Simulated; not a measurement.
# K2Zn2Ge2, r2SCAN with spin-orbit coupling: a self-consistent calculation at fixed positions

Program: an electronic-structure code (development build), plane waves with its own PAW datasets. The cell is a known structure type with other elements put in, at an estimated volume. It was generated, and needn't be a real material.

## Input

Lengths are in Å, energies in eV and positions fractional. Keys for the starting density, mixing and convergence are left out.

```yaml
crystal:
  lattice:
    - [4.343434, 0.0, 0.0]
    - [-2.171717, 3.761528, 0.0]
    - [0.0, 0.0, 10.045386]
  atoms:
    - { symbol: K, position: [0.0, 0.0, 0.0] }
    - { symbol: K, position: [0.0, 0.0, 0.5] }
    - { symbol: Zn, position: [0.3333, 0.6667, 0.75] }
    - { symbol: Zn, position: [0.6666, 0.3333, 0.25] }
    - { symbol: Ge, position: [0.3333, 0.6667, 0.25] }
    - { symbol: Ge, position: [0.6666, 0.3333, 0.75] }
kpoints:
  mp_grid: { grid: [5, 5, 2], shift: [0.0, 0.0, 0.0] }
magnetization:
  noncollinear: true
  spin_orbit: true
scf:
  occupations: { method: cold, width: 0.044 }
hamiltonian:
  pseudopotentials: { kind: paw_fr }
  xc: r2scan
basis:
  ecutwfc: 500
```

## Result

- Free energy: -18331.5849 eV per cell, -3055.2641 eV per atom (its zero depends on the PAW datasets)
- Energy extrapolated to zero smearing: -18331.5848 eV per cell
- Valence electrons: 70
- k-points at the start of the run: 18
- Spin: spinor wavefunctions, with every site's spin moment under 0.01 μB

Electrons near each atom are the smooth valence density's integral over a sphere (radii in Å: K 1.40, Zn 1.40, Ge 1.40). The spheres may overlap, only waves up to 11 Å⁻¹ are summed, and the values aren't ionic charges.

| Atom | Electrons |
|---|---|
| K 1 | 7.83 |
| K 2 | 7.83 |
| Zn 3 | 11.26 |
| Zn 4 | 11.26 |
| Ge 5 | 12.89 |
| Ge 6 | 12.89 |

Long-wave Fourier components of the smooth valence density, as its integral over the cell times exp(-iG·r), in electrons:

| h k l | d, Å | Re | Im |
|---|---|---|---|
| 0 0 2 | 5.023 | -31.0 | 0.00 |
| 0 1 0 | 3.761 | -8.26 | 0.00 |
| 1 0 0 | 3.761 | -8.27 | -0.01 |
| 1 -1 0 | 3.761 | -8.27 | -0.01 |
| 0 1 1 | 3.523 | 2.49 | 0.00 |
| 0 1 -1 | 3.523 | -2.49 | 0.00 |
| 1 0 1 | 3.523 | -2.49 | 0.00 |
| 1 0 -1 | 3.523 | 2.49 | 0.00 |
| 1 -1 1 | 3.523 | 2.49 | 0.00 |
| 1 -1 -1 | 3.523 | -2.49 | 0.00 |
| 0 1 2 | 3.011 | 28.2 | 0.00 |
| 0 1 -2 | 3.011 | 28.2 | 0.00 |
| 1 0 2 | 3.011 | 28.2 | 0.01 |
| 1 0 -2 | 3.011 | 28.2 | 0.01 |

A later search on this cell and these settings reached a state 11 meV per atom lower, so the state above isn't the ground state.
